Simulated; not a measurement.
# Ag2Cd2, r2SCAN: a self-consistent calculation at fixed positions

Program: an electronic-structure code (development build), plane waves with its own PAW datasets. The cell is disordered. It was generated, and needn't be a real material.

## Input

Lengths are in Å, energies in eV and positions fractional. Keys for the starting density, mixing and convergence are left out.

```yaml
crystal:
  lattice:
    - [3.857886, -0.576153, 0.148219]
    - [-0.355992, 4.565518, 0.994748]
    - [0.248476, 0.345467, 4.645337]
  atoms:
    - { symbol: Ag, position: [0.99453, 0.443711, 0.106236] }
    - { symbol: Ag, position: [0.689211, 0.87625, 0.763296] }
    - { symbol: Cd, position: [0.442611, 0.392579, 0.548996] }
    - { symbol: Cd, position: [0.320857, 0.965485, 0.245317] }
kpoints:
  mp_grid: { grid: [5, 4, 4], shift: [0.0, 0.5, 0.5] }
magnetization:
  spin_polarized: false
scf:
  occupations: { method: fermi_dirac }
  lower_state_search: "off"
hamiltonian:
  pseudopotentials: { kind: paw }
  xc: r2scan
basis:
  ecutwfc: 500
```

## Result

- Free energy: -31743.7220 eV per cell, -7935.9305 eV per atom (its zero depends on the PAW datasets)
- Energy extrapolated to zero smearing: -31743.6995 eV per cell
- Valence electrons: 78
- k-points at the start of the run: 40
- Spin: not polarised

Electrons near each atom are the smooth valence density's integral over a sphere (radii in Å: Ag 1.40, Cd 1.40). The spheres may overlap, only waves up to 11 Å⁻¹ are summed, and the values aren't ionic charges.

| Atom | Electrons |
|---|---|
| Ag 1 | 18.12 |
| Ag 2 | 18.10 |
| Cd 3 | 18.85 |
| Cd 4 | 18.85 |

Long-wave Fourier components of the smooth valence density, as its integral over the cell times exp(-iG·r), in electrons:

| h k l | d, Å | Re | Im |
|---|---|---|---|
| 0 0 1 | 4.430 | -1.62 | -5.54 |
| 0 1 0 | 4.364 | -0.30 | -1.17 |
| 1 0 0 | 3.774 | -11.9 | -5.28 |
| 0 1 1 | 3.726 | -5.03 | 6.26 |
| 1 -1 0 | 3.276 | -2.81 | 0.99 |
| 1 0 1 | 3.108 | -0.79 | -5.23 |
| 1 -1 -1 | 2.770 | -2.77 | -15.7 |
| 0 1 -1 | 2.723 | 7.41 | 5.13 |
| 1 0 -1 | 2.684 | 39.9 | 14.7 |
| 1 1 0 | 2.562 | -17.0 | -1.13 |
| 1 1 1 | 2.547 | -36.2 | -12.2 |
| 1 -1 1 | 2.516 | -34.6 | 27.8 |
| 0 1 2 | 2.274 | -34.3 | -1.01 |
| 0 2 1 | 2.247 | -0.57 | -17.2 |

This state isn't known to be the ground state.
